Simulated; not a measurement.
# Te2OsSc6, PBE: a self-consistent calculation at fixed positions

Program: an electronic-structure code (development build), plane waves with its own PAW datasets. The cell is disordered. It was generated, and needn't be a real material.

## Input

Lengths are in Å, energies in eV and positions fractional. Keys for the starting density, mixing and convergence are left out.

```yaml
crystal:
  lattice:
    - [6.375761, 0.593344, 0.448968]
    - [0.53877, 4.849698, 1.400614]
    - [-0.47269, -0.808844, 6.787528]
  atoms:
    - { symbol: Te, position: [0.188626, 0.868342, 0.274352] }
    - { symbol: Te, position: [0.007813, 0.319445, 0.467847] }
    - { symbol: Os, position: [0.960126, 0.80841, 0.587208] }
    - { symbol: Sc, position: [0.964003, 0.657934, 0.004971] }
    - { symbol: Sc, position: [0.55023, 0.793432, 0.730414] }
    - { symbol: Sc, position: [0.711525, 0.230934, 0.947524] }
    - { symbol: Sc, position: [0.36636, 0.325946, 0.23224] }
    - { symbol: Sc, position: [0.175934, 0.151206, 0.86299] }
    - { symbol: Sc, position: [0.638893, 0.715526, 0.312992] }
kpoints:
  mp_grid: { grid: [3, 4, 3], shift: [0.0, 0.5, 0.0] }
magnetization:
  spin_polarized: false
scf:
  occupations: { method: fermi_dirac }
  lower_state_search: "off"
hamiltonian:
  pseudopotentials: { kind: paw }
  xc: pbe
basis:
  ecutwfc: 420
```

## Result

- Free energy: -38157.0479 eV per cell, -4239.6720 eV per atom (its zero depends on the PAW datasets)
- Energy extrapolated to zero smearing: -38156.8529 eV per cell
- Valence electrons: 114
- k-points at the start of the run: 18
- Spin: not polarised

Electrons near each atom are the smooth valence density's integral over a sphere (radii in Å: Te 1.40, Os 1.40, Sc 1.40). The spheres may overlap, only waves up to 11 Å⁻¹ are summed, and the values aren't ionic charges.

| Atom | Electrons |
|---|---|
| Te 1 | 14.43 |
| Te 2 | 14.35 |
| Os 3 | 14.80 |
| Sc 4 | 9.73 |
| Sc 5 | 9.49 |
| Sc 6 | 9.52 |
| Sc 7 | 9.71 |
| Sc 8 | 9.61 |
| Sc 9 | 9.63 |

Long-wave Fourier components of the smooth valence density, as its integral over the cell times exp(-iG·r), in electrons:

| h k l | d, Å | Re | Im |
|---|---|---|---|
| 0 0 1 | 6.764 | -6.88 | -8.15 |
| 1 0 0 | 6.266 | 22.5 | -4.08 |
| 0 1 0 | 4.897 | 5.66 | 10.5 |
| 1 0 -1 | 4.702 | 0.86 | -3.04 |
| 1 0 1 | 4.498 | -24.6 | 4.68 |
| 1 1 0 | 4.343 | -7.50 | -6.95 |
| 0 1 1 | 4.305 | 0.41 | -3.45 |
| 1 1 1 | 3.853 | 3.56 | 1.85 |
| 0 1 -1 | 3.697 | -1.20 | -15.2 |
| 1 -1 0 | 3.506 | 8.72 | -8.23 |
| 1 1 -1 | 3.484 | 2.88 | 13.3 |
| 0 0 2 | 3.382 | -2.54 | 10.5 |
| 1 -1 -1 | 3.306 | 1.06 | -10.2 |
| 2 0 0 | 3.133 | 10.4 | -12.4 |

This state isn't known to be the ground state.
